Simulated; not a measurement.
# Yb2Cu2Ga6, PBE: a self-consistent calculation at fixed positions

Program: an electronic-structure code (development build), plane waves with its own PAW datasets. The cell is disordered. It was generated, and needn't be a real material.

## Input

Lengths are in Å, energies in eV and positions fractional. Keys for the starting density, mixing and convergence are left out.

```yaml
crystal:
  lattice:
    - [6.110563, -0.083837, -0.241988]
    - [0.725123, 6.389559, 0.672364]
    - [1.478309, -0.073897, 5.065761]
  atoms:
    - { symbol: Yb, position: [0.773029, 0.934626, 0.969616] }
    - { symbol: Yb, position: [0.265382, 0.66237, 0.932028] }
    - { symbol: Cu, position: [0.087394, 0.286603, 0.685481] }
    - { symbol: Cu, position: [0.381952, 0.995667, 0.482857] }
    - { symbol: Ga, position: [0.605817, 0.644956, 0.436963] }
    - { symbol: Ga, position: [0.733653, 0.506744, 0.873423] }
    - { symbol: Ga, position: [0.93123, 0.397483, 0.275641] }
    - { symbol: Ga, position: [0.977154, 0.802606, 0.421152] }
    - { symbol: Ga, position: [0.17863, 0.088142, 0.105803] }
    - { symbol: Ga, position: [0.48877, 0.260642, 0.755897] }
kpoints:
  mp_grid: { grid: [3, 3, 4], shift: [0.5, 0.5, 0.5] }
magnetization:
  spin_polarized: false
scf:
  occupations: { method: fermi_dirac }
  lower_state_search: "off"
hamiltonian:
  pseudopotentials: { kind: paw }
  xc: pbe
basis:
  ecutwfc: 420
```

## Result

- Free energy: -63538.8881 eV per cell, -6353.8888 eV per atom (its zero depends on the PAW datasets)
- Energy extrapolated to zero smearing: -63538.7655 eV per cell
- Valence electrons: 164
- k-points at the start of the run: 18
- Spin: not polarised

Electrons near each atom are the smooth valence density's integral over a sphere (radii in Å: Yb 1.40, Cu 1.40, Ga 1.40). The spheres may overlap, only waves up to 11 Å⁻¹ are summed, and the values aren't ionic charges.

| Atom | Electrons |
|---|---|
| Yb 1 | 22.09 |
| Yb 2 | 22.11 |
| Cu 3 | 18.49 |
| Cu 4 | 18.41 |
| Ga 5 | 12.15 |
| Ga 6 | 12.16 |
| Ga 7 | 12.08 |
| Ga 8 | 12.05 |
| Ga 9 | 12.19 |
| Ga 10 | 12.13 |

Long-wave Fourier components of the smooth valence density, as its integral over the cell times exp(-iG·r), in electrons:

| h k l | d, Å | Re | Im |
|---|---|---|---|
| 0 1 0 | 6.406 | 6.87 | 6.16 |
| 1 0 0 | 5.920 | 8.19 | -7.23 |
| 0 0 1 | 5.096 | 10.1 | 17.9 |
| 1 1 0 | 4.504 | -14.9 | -16.2 |
| 1 0 1 | 4.404 | 13.1 | -4.17 |
| 1 -1 0 | 4.207 | 4.24 | 1.54 |
| 0 1 1 | 4.193 | 12.3 | -2.23 |
| 1 1 1 | 3.883 | 10.3 | 29.9 |
| 0 1 -1 | 3.810 | -17.3 | 18.4 |
| 1 0 -1 | 3.481 | 0.97 | 17.5 |
| 1 -1 1 | 3.419 | -7.28 | 25.0 |
| 0 2 0 | 3.203 | 2.52 | 2.54 |
| 1 -1 -1 | 3.093 | 11.8 | 18.8 |
| 1 1 -1 | 3.025 | 35.5 | 23.5 |

This state isn't known to be the ground state.
